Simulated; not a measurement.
# Si2ThOs2, a composed functional: a self-consistent calculation at fixed positions

Program: an electronic-structure code (development build), plane waves with its own PAW datasets. The cell is strained, with displaced atoms. It was generated, and needn't be a real material.

## Input

Lengths are in Å, energies in eV and positions fractional. Keys for the starting density, mixing and convergence are left out.

```yaml
crystal:
  lattice:
    - [-0.018647, 4.159247, -0.030415]
    - [4.146906, -0.018647, -0.000801]
    - [2.065068, 2.105908, -4.879751]
  atoms:
    - { symbol: Si, position: [0.371838, 0.412605, 0.255799] }
    - { symbol: Si, position: [0.559258, 0.579296, 0.768068] }
    - { symbol: Th, position: [0.980334, 0.985497, 0.984573] }
    - { symbol: Os, position: [0.721977, 0.222759, 0.527198] }
    - { symbol: Os, position: [0.29577, 0.805197, 0.439705] }
kpoints:
  mp_grid: { grid: [5, 5, 4], shift: [0.0, 0.5, 0.0] }
magnetization:
  spin_polarized: false
scf:
  occupations: { method: methfessel_paxton, width: 0.244 }
  lower_state_search: "off"
hamiltonian:
  pseudopotentials: { kind: paw }
  xc: { exchange: { b88: 0.21, slater: 0.79 }, correlation: pbe }
basis:
  ecutwfc: 420
```

## Result

- Free energy: -36311.1226 eV per cell, -7262.2245 eV per atom (its zero depends on the PAW datasets)
- Energy extrapolated to zero smearing: -36311.1220 eV per cell
- Valence electrons: 52
- k-points at the start of the run: 51
- Spin: not polarised

Electrons near each atom are the smooth valence density's integral over a sphere (radii in Å: Si 1.40, Th 1.40, Os 1.40). The spheres may overlap, only waves up to 11 Å⁻¹ are summed, and the values aren't ionic charges.

| Atom | Electrons |
|---|---|
| Si 1 | 4.40 |
| Si 2 | 4.02 |
| Th 3 | 8.65 |
| Os 4 | 15.16 |
| Os 5 | 15.26 |

Long-wave Fourier components of the smooth valence density, as its integral over the cell times exp(-iG·r), in electrons:

| h k l | d, Å | Re | Im |
|---|---|---|---|
| 0 0 1 | 4.864 | -16.8 | -1.85 |
| 1 0 1 | 3.844 | 2.54 | 0.94 |
| 0 1 1 | 3.815 | 4.15 | 1.20 |
| 0 1 0 | 3.814 | 8.31 | -0.05 |
| 1 0 0 | 3.804 | -2.45 | 0.34 |
| 1 -1 0 | 2.950 | -12.2 | -0.03 |
| 1 1 1 | 2.923 | -12.1 | 2.13 |
| 1 0 2 | 2.575 | 8.21 | 1.60 |
| 0 1 2 | 2.555 | -0.88 | 0.09 |
| 0 1 -1 | 2.554 | -4.40 | 1.49 |
| 1 0 -1 | 2.539 | 10.3 | -0.93 |
| 1 -1 1 | 2.533 | 16.6 | 2.24 |
| 1 1 2 | 2.517 | 16.4 | 1.85 |
| 1 -1 -1 | 2.511 | 16.5 | -1.17 |

This state isn't known to be the ground state.
